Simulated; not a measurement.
# Ca2Au4, r2SCAN +U: a self-consistent calculation at fixed positions

Program: an electronic-structure code (development build), plane waves with its own PAW datasets. The cell is strained, with displaced atoms. It was generated, and needn't be a real material.

## Input

Lengths are in Å, energies in eV and positions fractional. Keys for the starting density, mixing and convergence are left out.

```yaml
crystal:
  lattice:
    - [-2.405171, 3.620187, 4.076463]
    - [4.749999, 0.062278, -0.089239]
    - [2.501092, 3.690233, -4.083296]
  atoms:
    - { symbol: Ca, position: [0.812796, 0.556762, 0.709953] }
    - { symbol: Ca, position: [0.176279, 0.421965, 0.332846] }
    - { symbol: Au, position: [0.205282, 0.14922, 0.869908] }
    - { symbol: Au, position: [0.624322, 0.180136, 0.283257] }
    - { symbol: Au, position: [0.776357, 0.861545, 0.105524] }
    - { symbol: Au, position: [0.367313, 0.81019, 0.743516] }
kpoints:
  mp_grid: { grid: [4, 5, 4], shift: [0.0, 0.0, 0.5] }
magnetization:
  spin_polarized: false
scf:
  occupations: { method: fermi_dirac }
  lower_state_search: "off"
hamiltonian:
  pseudopotentials: { kind: paw }
  xc: r2scan
  hubbard:
    projectors: all-electron-ortho-atomic
    sites: [{ species: Au, l: d, u_eff: 1.24 }]
basis:
  ecutwfc: 500
```

## Result

- Free energy: -56301.1926 eV per cell, -9383.5321 eV per atom (its zero depends on the PAW datasets)
- Energy extrapolated to zero smearing: -56301.1622 eV per cell
- Valence electrons: 96
- k-points at the start of the run: 40
- Spin: not polarised

Electrons near each atom are the smooth valence density's integral over a sphere (radii in Å: Ca 1.40, Au 1.40). The spheres may overlap, only waves up to 11 Å⁻¹ are summed, and the values aren't ionic charges.

| Atom | Electrons |
|---|---|
| Ca 1 | 8.35 |
| Ca 2 | 8.35 |
| Au 3 | 17.96 |
| Au 4 | 17.88 |
| Au 5 | 17.92 |
| Au 6 | 17.94 |

Eigenvalues of the Hubbard occupation matrices (for one spin):

- Au 3 5d: 0.98 0.98 0.98 0.99 0.99
- Au 4 5d: 0.98 0.98 0.99 0.99 0.99
- Au 5 5d: 0.98 0.98 0.98 0.99 0.99
- Au 6 5d: 0.98 0.98 0.98 0.99 0.99

Long-wave Fourier components of the smooth valence density, as its integral over the cell times exp(-iG·r), in electrons:

| h k l | d, Å | Re | Im |
|---|---|---|---|
| 0 0 1 | 5.419 | 14.0 | 3.02 |
| 1 0 0 | 5.413 | -8.67 | 0.07 |
| 1 -1 -1 | 4.160 | 11.8 | -0.08 |
| 1 0 -1 | 4.033 | -23.2 | -0.14 |
| 0 1 1 | 4.029 | 0.25 | 2.76 |
| 0 1 0 | 4.024 | 16.9 | -1.11 |
| 1 -1 0 | 3.934 | -1.19 | 2.48 |
| 1 0 1 | 3.654 | 31.4 | 3.07 |
| 1 -1 -2 | 2.899 | 17.9 | 5.37 |
| 2 -1 -1 | 2.861 | -18.8 | -1.60 |
| 1 1 0 | 2.804 | -13.1 | -0.62 |
| 0 1 2 | 2.778 | 24.4 | 0.71 |
| 0 1 -1 | 2.773 | 24.4 | 3.85 |
| 1 1 1 | 2.735 | 29.1 | -0.68 |

This state isn't known to be the ground state.
